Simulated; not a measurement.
# PbGa2Te4, r2SCAN: a self-consistent calculation at fixed positions

Program: an electronic-structure code (development build), plane waves with its own PAW datasets. The cell is a known structure type with other elements put in, at an estimated volume. It was generated, and needn't be a real material.

## Input

Lengths are in Å, energies in eV and positions fractional. Keys for the starting density, mixing and convergence are left out.

```yaml
crystal:
  lattice:
    - [0.0, 6.200199, 0.0]
    - [6.200199, 0.0, 0.0]
    - [3.100099, 3.100099, -6.008891]
  atoms:
    - { symbol: Pb, position: [0.0, 0.0, 0.0] }
    - { symbol: Ga, position: [0.75, 0.25, 0.5] }
    - { symbol: Ga, position: [0.5, 0.5, 0.0] }
    - { symbol: Te, position: [0.395, 0.405, 0.73] }
    - { symbol: Te, position: [0.595, 0.125, 0.27] }
    - { symbol: Te, position: [0.875, 0.865, 0.73] }
    - { symbol: Te, position: [0.135, 0.605, 0.27] }
kpoints:
  mp_grid: { grid: [3, 3, 3], shift: [0.0, 0.0, 0.5] }
magnetization:
  spin_polarized: false
scf:
  occupations: { method: fermi_dirac }
  lower_state_search: "off"
hamiltonian:
  pseudopotentials: { kind: paw }
  xc: r2scan
basis:
  ecutwfc: 500
```

## Result

- Free energy: -47482.0893 eV per cell, -6783.1556 eV per atom (its zero depends on the PAW datasets)
- Energy extrapolated to zero smearing: -47482.0771 eV per cell
- Valence electrons: 104
- k-points at the start of the run: 6
- Spin: not polarised

Electrons near each atom are the smooth valence density's integral over a sphere (radii in Å: Pb 1.40, Ga 1.40, Te 1.40). The spheres may overlap, only waves up to 11 Å⁻¹ are summed, and the values aren't ionic charges.

| Atom | Electrons |
|---|---|
| Pb 1 | 12.18 |
| Ga 2 | 12.01 |
| Ga 3 | 12.04 |
| Te 4 | 14.20 |
| Te 5 | 14.20 |
| Te 6 | 14.20 |
| Te 7 | 14.20 |

Long-wave Fourier components of the smooth valence density, as its integral over the cell times exp(-iG·r), in electrons:

| h k l | d, Å | Re | Im |
|---|---|---|---|
| 0 0 1 | 6.009 | 4.67 | 0.00 |
| 0 1 0 | 5.510 | -3.44 | -10.0 |
| 0 1 1 | 5.510 | -3.44 | 10.0 |
| 1 0 0 | 5.510 | -3.44 | 10.0 |
| 1 0 1 | 5.510 | -3.44 | -10.0 |
| 1 1 1 | 4.384 | 10.4 | 0.00 |
| 1 -1 0 | 4.384 | 10.4 | 0.00 |
| 1 1 0 | 3.542 | 28.3 | 42.2 |
| 1 -1 1 | 3.542 | 28.3 | 42.2 |
| 1 -1 -1 | 3.542 | 28.3 | -42.2 |
| 1 1 2 | 3.542 | 28.3 | -42.2 |
| 0 1 -1 | 3.365 | 2.05 | 10.1 |
| 1 0 -1 | 3.365 | 2.05 | -10.1 |
| 0 1 2 | 3.365 | 2.05 | -10.1 |

This state isn't known to be the ground state.
